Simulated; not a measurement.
# Cr2Cl4, PBE: a self-consistent calculation at fixed positions

Program: an electronic-structure code (development build), plane waves with its own PAW datasets. The cell is strained, with displaced atoms. It was generated, and needn't be a real material.

## Input

Lengths are in Å, energies in eV and positions fractional. Keys for the starting density, mixing and convergence are left out.

```yaml
crystal:
  lattice:
    - [6.725907, 0.006605, 0.013724]
    - [0.005942, 6.04669, 0.000686]
    - [0.007213, 0.000401, 3.537825]
  atoms:
    - { symbol: Cr, position: [0.975934, 0.990723, 0.972625] }
    - { symbol: Cr, position: [0.499826, 0.515311, 0.489369] }
    - { symbol: Cl, position: [0.341371, 0.263102, 0.942416] }
    - { symbol: Cl, position: [0.656905, 0.735105, 0.005008] }
    - { symbol: Cl, position: [0.838062, 0.219572, 0.531525] }
    - { symbol: Cl, position: [0.169684, 0.762161, 0.53271] }
kpoints:
  mp_grid: { grid: [3, 3, 5], shift: [0.5, 0.0, 0.5] }
magnetization:
  spin_polarized: false
scf:
  occupations: { method: fermi_dirac }
  lower_state_search: "off"
hamiltonian:
  pseudopotentials: { kind: paw }
  xc: pbe
basis:
  ecutwfc: 420
```

## Result

- Free energy: -11074.3882 eV per cell, -1845.7314 eV per atom (its zero depends on the PAW datasets)
- Energy extrapolated to zero smearing: -11074.1175 eV per cell
- Valence electrons: 56
- k-points at the start of the run: 23
- Spin: not polarised

Electrons near each atom are the smooth valence density's integral over a sphere (radii in Å: Cr 1.40, Cl 1.28). The spheres may overlap, only waves up to 11 Å⁻¹ are summed, and the values aren't ionic charges.

| Atom | Electrons |
|---|---|
| Cr 1 | 12.93 |
| Cr 2 | 12.88 |
| Cl 3 | 6.17 |
| Cl 4 | 6.21 |
| Cl 5 | 6.22 |
| Cl 6 | 6.18 |

Long-wave Fourier components of the smooth valence density, as the integral over the cell of the density times exp(-iG·r), in electrons:

| h k l | d, Å | Re | Im |
|---|---|---|---|
| 1 0 0 | 6.726 | -0.67 | 1.64 |
| 0 1 0 | 6.047 | 0.57 | 1.97 |
| 1 1 0 | 4.501 | 23.7 | 1.56 |
| 1 -1 0 | 4.492 | 23.4 | 2.82 |
| 0 0 1 | 3.538 | -0.24 | 4.22 |
| 2 0 0 | 3.363 | 12.4 | 3.19 |
| 1 0 1 | 3.136 | 12.2 | 4.09 |
| 1 0 -1 | 3.126 | 10.2 | -0.67 |
| 0 1 1 | 3.054 | 18.3 | 2.13 |
| 0 1 -1 | 3.053 | 15.7 | -2.55 |
| 0 2 0 | 3.023 | 4.93 | -1.60 |
| 2 1 0 | 2.941 | 11.3 | 4.31 |
| 2 -1 0 | 2.937 | -12.4 | 2.04 |
| 1 1 1 | 2.785 | -11.7 | 3.65 |

This state isn't known to be the ground state. Spin polarisation was switched off, and a magnetic state may lie much lower.
